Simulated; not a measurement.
# H2FeBr6Na, r2SCAN: a self-consistent calculation at fixed positions

Program: an electronic-structure code (development build), plane waves with its own PAW datasets. The cell is a known structure type with other elements put in, at an estimated volume. It was generated, and needn't be a real material.

## Input

Lengths are in Å, energies in eV and positions fractional. Keys for the starting density, mixing and convergence are left out.

```yaml
crystal:
  lattice:
    - [0.0, 4.90588, 4.90588]
    - [4.90588, 0.0, 4.90588]
    - [4.90588, 4.90588, 0.0]
  atoms:
    - { symbol: H, position: [0.75, 0.75, 0.75] }
    - { symbol: H, position: [0.25, 0.25, 0.25] }
    - { symbol: Fe, position: [0.0, 0.0, 0.0] }
    - { symbol: Br, position: [0.7696, 0.7696, 0.2304] }
    - { symbol: Br, position: [0.2304, 0.2304, 0.7696] }
    - { symbol: Br, position: [0.2304, 0.7696, 0.7696] }
    - { symbol: Br, position: [0.7696, 0.2304, 0.2304] }
    - { symbol: Br, position: [0.7696, 0.2304, 0.7696] }
    - { symbol: Br, position: [0.2304, 0.7696, 0.2304] }
    - { symbol: Na, position: [0.5, 0.5, 0.5] }
kpoints:
  mp_grid: { grid: [3, 3, 3], shift: [0.0, 0.0, 0.0] }
magnetization:
  spin_polarized: false
scf:
  occupations: { method: fermi_dirac }
  lower_state_search: "off"
hamiltonian:
  pseudopotentials: { kind: paw }
  xc: r2scan
basis:
  ecutwfc: 500
```

## Result

- Free energy: -22759.7927 eV per cell, -2275.9793 eV per atom (its zero depends on the PAW datasets)
- Energy extrapolated to zero smearing: -22759.5743 eV per cell
- Valence electrons: 69
- k-points at the start of the run: 4
- Spin: not polarised

Electrons near each atom are the smooth valence density's integral over a sphere (radii in Å: H 0.66, Fe 1.40, Br 1.40, Na 1.40). The spheres may overlap, only waves up to 11 Å⁻¹ are summed, and the values aren't ionic charges.

| Atom | Electrons |
|---|---|
| H 1 | 0.37 |
| H 2 | 0.37 |
| Fe 3 | 16.52 |
| Br 4 | 6.14 |
| Br 5 | 6.14 |
| Br 6 | 6.14 |
| Br 7 | 6.14 |
| Br 8 | 6.14 |
| Br 9 | 6.14 |
| Na 10 | 8.49 |

Long-wave Fourier components of the smooth valence density, as its integral over the cell times exp(-iG·r), in electrons:

| h k l | d, Å | Re | Im |
|---|---|---|---|
| 0 0 1 | 5.665 | 10.3 | 0.00 |
| 0 1 0 | 5.665 | 10.3 | 0.00 |
| 1 0 0 | 5.665 | 10.3 | 0.00 |
| 1 1 1 | 5.665 | 10.3 | 0.00 |
| 0 1 1 | 4.906 | 30.2 | 0.00 |
| 1 0 1 | 4.906 | 30.2 | 0.00 |
| 1 1 0 | 4.906 | 30.2 | 0.00 |
| 0 1 -1 | 3.469 | 13.5 | 0.00 |
| 1 0 -1 | 3.469 | 13.5 | 0.00 |
| 1 1 2 | 3.469 | 13.5 | 0.00 |
| 1 -1 0 | 3.469 | 13.5 | 0.00 |
| 1 2 1 | 3.469 | 13.5 | 0.00 |
| 2 1 1 | 3.469 | 13.5 | 0.00 |
| 0 1 2 | 2.958 | 4.08 | 0.00 |

This state isn't known to be the ground state.
